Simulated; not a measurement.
# Sr6P8, r2SCAN: a self-consistent calculation at fixed positions

Program: an electronic-structure code (development build), plane waves with its own PAW datasets. The cell is strained, with displaced atoms. It was generated, and needn't be a real material.

## Input

Lengths are in Å, energies in eV and positions fractional. Keys for the starting density, mixing and convergence are left out.

```yaml
crystal:
  lattice:
    - [-7.247039, 0.174559, 2.933468]
    - [-0.087009, -0.106131, 5.653847]
    - [-0.320029, 8.396154, 2.669044]
  atoms:
    - { symbol: Sr, position: [0.000735, 0.242506, 0.019714] }
    - { symbol: Sr, position: [0.499874, 0.500688, 0.504967] }
    - { symbol: P, position: [0.830728, 0.833649, 0.991931] }
    - { symbol: P, position: [0.162235, 0.668647, 0.99568] }
    - { symbol: P, position: [0.676392, 0.897676, 0.511179] }
    - { symbol: P, position: [0.337085, 0.085141, 0.494852] }
    - { symbol: Sr, position: [0.507851, 0.167591, 0.162051] }
    - { symbol: Sr, position: [0.505424, 0.823155, 0.820609] }
    - { symbol: Sr, position: [0.995629, 0.925489, 0.648407] }
    - { symbol: Sr, position: [0.005185, 0.59319, 0.328107] }
    - { symbol: P, position: [0.326912, 0.433027, 0.848514] }
    - { symbol: P, position: [0.680218, 0.574467, 0.159322] }
    - { symbol: P, position: [0.161974, 0.010355, 0.342417] }
    - { symbol: P, position: [0.832751, 0.518226, 0.651042] }
kpoints:
  mp_grid: { grid: [3, 4, 2], shift: [0.5, 0.5, 0.5] }
magnetization:
  spin_polarized: false
scf:
  occupations: { method: fermi_dirac }
  lower_state_search: "off"
hamiltonian:
  pseudopotentials: { kind: paw }
  xc: r2scan
basis:
  ecutwfc: 500
```

## Result

- Free energy: -27418.7088 eV per cell, -1958.4792 eV per atom (its zero depends on the PAW datasets)
- Energy extrapolated to zero smearing: -27418.7033 eV per cell
- Valence electrons: 100
- k-points at the start of the run: 12
- Spin: not polarised

Electrons near each atom are the smooth valence density's integral over a sphere (radii in Å: Sr 1.40, P 1.39). The spheres may overlap, only waves up to 11 Å⁻¹ are summed, and the values aren't ionic charges.

| Atom | Electrons |
|---|---|
| Sr 1 | 8.12 |
| Sr 2 | 8.08 |
| P 3 | 4.64 |
| P 4 | 4.86 |
| P 5 | 4.78 |
| P 6 | 4.60 |
| Sr 7 | 8.09 |
| Sr 8 | 8.13 |
| Sr 9 | 8.12 |
| Sr 10 | 8.12 |
| P 11 | 4.81 |
| P 12 | 4.60 |
| P 13 | 4.61 |
| P 14 | 4.72 |

Long-wave Fourier components of the smooth valence density, as the integral over the cell of the density times exp(-iG·r), in electrons:

| h k l | d, Å | Re | Im |
|---|---|---|---|
| 0 0 1 | 8.431 | -1.08 | -0.78 |
| 1 0 0 | 7.189 | 0.77 | 1.07 |
| 1 0 1 | 5.656 | 2.58 | -2.38 |
| 1 0 -1 | 5.303 | 3.34 | 2.25 |
| 1 1 0 | 5.088 | -5.49 | 0.32 |
| 0 1 0 | 5.056 | -0.27 | 7.13 |
| 1 1 1 | 5.052 | 0.03 | 6.43 |
| 0 1 1 | 4.889 | -8.97 | -1.46 |
| 0 0 2 | 4.216 | 7.77 | -3.30 |
| 0 1 -1 | 3.936 | 8.92 | -9.00 |
| 1 1 -1 | 3.887 | -8.07 | -7.17 |
| 1 1 2 | 3.838 | 7.57 | -7.09 |
| 1 0 2 | 3.745 | 10.7 | -1.08 |
| 0 1 2 | 3.709 | -8.77 | -9.19 |

This state isn't known to be the ground state.
